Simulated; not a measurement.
# SiTe4, r2SCAN: a self-consistent calculation at fixed positions

Program: an electronic-structure code (development build), plane waves with its own PAW datasets. The cell is a known structure type with other elements put in, then strained and with its atoms displaced. It was generated, and needn't be a real material.

## Input

Lengths are in Å, energies in eV and positions fractional. Keys for the starting density, mixing and convergence are left out.

```yaml
crystal:
  lattice:
    - [-3.66095, 3.659313, 3.680623]
    - [3.648534, -3.664952, 3.673846]
    - [3.650325, 3.654327, -3.686262]
  atoms:
    - { symbol: Si, position: [0.04973, 0.018709, 0.0832] }
    - { symbol: Te, position: [0.365445, 0.35409, 0.370902] }
    - { symbol: Te, position: [0.638514, 0.953721, 0.986841] }
    - { symbol: Te, position: [0.032176, 0.007669, 0.64726] }
    - { symbol: Te, position: [0.993178, 0.663902, 0.007912] }
kpoints:
  mp_grid: { grid: [4, 4, 4], shift: [0.0, 0.5, 0.5] }
magnetization:
  spin_polarized: false
scf:
  occupations: { method: gaussian, width: 0.0866 }
  lower_state_search: "off"
hamiltonian:
  pseudopotentials: { kind: paw }
  xc: r2scan
basis:
  ecutwfc: 500
```

## Result

- Free energy: -28611.6949 eV per cell, -5722.3390 eV per atom (its zero depends on the PAW datasets)
- Energy extrapolated to zero smearing: -28611.6855 eV per cell
- Valence electrons: 68
- k-points at the start of the run: 32
- Spin: not polarised

Electrons near each atom are the smooth valence density's integral over a sphere (radii in Å: Si 1.40, Te 1.40). The spheres may overlap, only waves up to 11 Å⁻¹ are summed, and the values aren't ionic charges.

| Atom | Electrons |
|---|---|
| Si 1 | 4.98 |
| Te 2 | 14.42 |
| Te 3 | 14.08 |
| Te 4 | 13.91 |
| Te 5 | 14.38 |

Long-wave Fourier components of the smooth valence density, as its integral over the cell times exp(-iG·r), in electrons:

| h k l | d, Å | Re | Im |
|---|---|---|---|
| 0 1 -1 | 5.190 | 12.5 | 5.88 |
| 1 0 -1 | 5.189 | 11.2 | 4.18 |
| 1 0 0 | 5.182 | 11.1 | -2.66 |
| 1 -1 0 | 5.174 | 17.0 | -2.92 |
| 0 1 0 | 5.172 | 13.4 | 3.60 |
| 0 0 1 | 5.159 | 11.3 | 0.07 |
| 1 1 -1 | 3.677 | -28.2 | -0.04 |
| 1 -1 1 | 3.657 | -22.6 | 1.36 |
| 1 -1 -1 | 3.649 | -21.2 | 1.91 |
| 1 1 -2 | 2.999 | -2.81 | 25.0 |
| 2 0 -1 | 2.999 | -5.95 | -19.8 |
| 0 2 -1 | 2.995 | -5.88 | -18.5 |
| 2 -1 0 | 2.991 | -5.31 | -27.1 |
| 1 -2 1 | 2.990 | -0.88 | 23.1 |

This state isn't known to be the ground state.
